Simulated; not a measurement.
# O5Cu5Bi, PBEsol: a self-consistent calculation at fixed positions

Program: an electronic-structure code (development build), plane waves with its own PAW datasets. The cell is a known structure type with other elements put in, at an estimated volume. It was generated, and needn't be a real material.

## Input

Lengths are in Å, energies in eV and positions fractional. Keys for the starting density, mixing and convergence are left out.

```yaml
crystal:
  lattice:
    - [0.0, 4.16329169, 0.0]
    - [5.00036663, -2.08164634, 0.0]
    - [1.98944737, 0.0, -5.62112676]
  atoms:
    - { symbol: O, position: [0.501, 0.002, 0.929] }
    - { symbol: O, position: [0.833, 0.666, 0.307] }
    - { symbol: Cu, position: [0.287, 0.574, 0.337] }
    - { symbol: Bi, position: [0.0, 0.0, 0.0] }
    - { symbol: Cu, position: [0.717, 0.434, 0.655] }
    - { symbol: O, position: [0.154, 0.308, 0.664] }
    - { symbol: Cu, position: [0.989, 0.978, 0.457] }
    - { symbol: Cu, position: [0.67, 0.34, 0.148] }
    - { symbol: O, position: [0.849, 0.698, 0.809] }
    - { symbol: O, position: [0.139, 0.278, 0.162] }
    - { symbol: Cu, position: [0.293, 0.586, 0.862] }
kpoints:
  mp_grid: { grid: [5, 4, 3], shift: [0.0, 0.0, 0.0] }
magnetization:
  spin_polarized: false
scf:
  occupations: { method: gaussian, width: 0.0224 }
  lower_state_search: "off"
hamiltonian:
  pseudopotentials: { kind: paw }
  xc: pbesol
basis:
  ecutwfc: 420
```

## Result

- Free energy: -47978.1082 eV per cell, -4361.6462 eV per atom (its zero depends on the PAW datasets)
- Energy extrapolated to zero smearing: -47978.1068 eV per cell
- Valence electrons: 140
- k-points at the start of the run: 31
- Spin: not polarised

Electrons near each atom are the smooth valence density's integral over a sphere (radii in Å: O 0.95, Cu 1.40, Bi 1.40). The spheres may overlap, only waves up to 11 Å⁻¹ are summed, and the values aren't ionic charges.

| Atom | Electrons |
|---|---|
| O 1 | 5.67 |
| O 2 | 5.74 |
| Cu 3 | 18.81 |
| Bi 4 | 13.55 |
| Cu 5 | 19.14 |
| O 6 | 5.69 |
| Cu 7 | 18.89 |
| Cu 8 | 18.70 |
| O 9 | 5.71 |
| O 10 | 5.84 |
| Cu 11 | 18.97 |

Long-wave Fourier components of the smooth valence density, as its integral over the cell times exp(-iG·r), in electrons:

| h k l | d, Å | Re | Im |
|---|---|---|---|
| 0 0 1 | 5.621 | 3.20 | -3.30 |
| 0 1 0 | 4.714 | -28.0 | -3.09 |
| 0 1 1 | 4.408 | -3.69 | -10.8 |
| 1 0 0 | 3.808 | 13.0 | 0.27 |
| 1 -1 0 | 3.808 | 13.0 | -0.27 |
| 1 0 1 | 3.371 | -15.5 | -5.89 |
| 1 -1 -1 | 3.371 | -15.5 | 5.89 |
| 0 1 -1 | 3.134 | 5.45 | 0.53 |
| 1 0 -1 | 2.972 | -10.9 | -0.31 |
| 1 -1 1 | 2.972 | -10.9 | 0.31 |
| 0 1 2 | 2.872 | -2.49 | 7.43 |
| 0 0 2 | 2.811 | -6.17 | 8.52 |
| 1 1 1 | 2.558 | 4.79 | -6.13 |
| 1 -2 -1 | 2.558 | 4.79 | 6.13 |

This state isn't known to be the ground state.
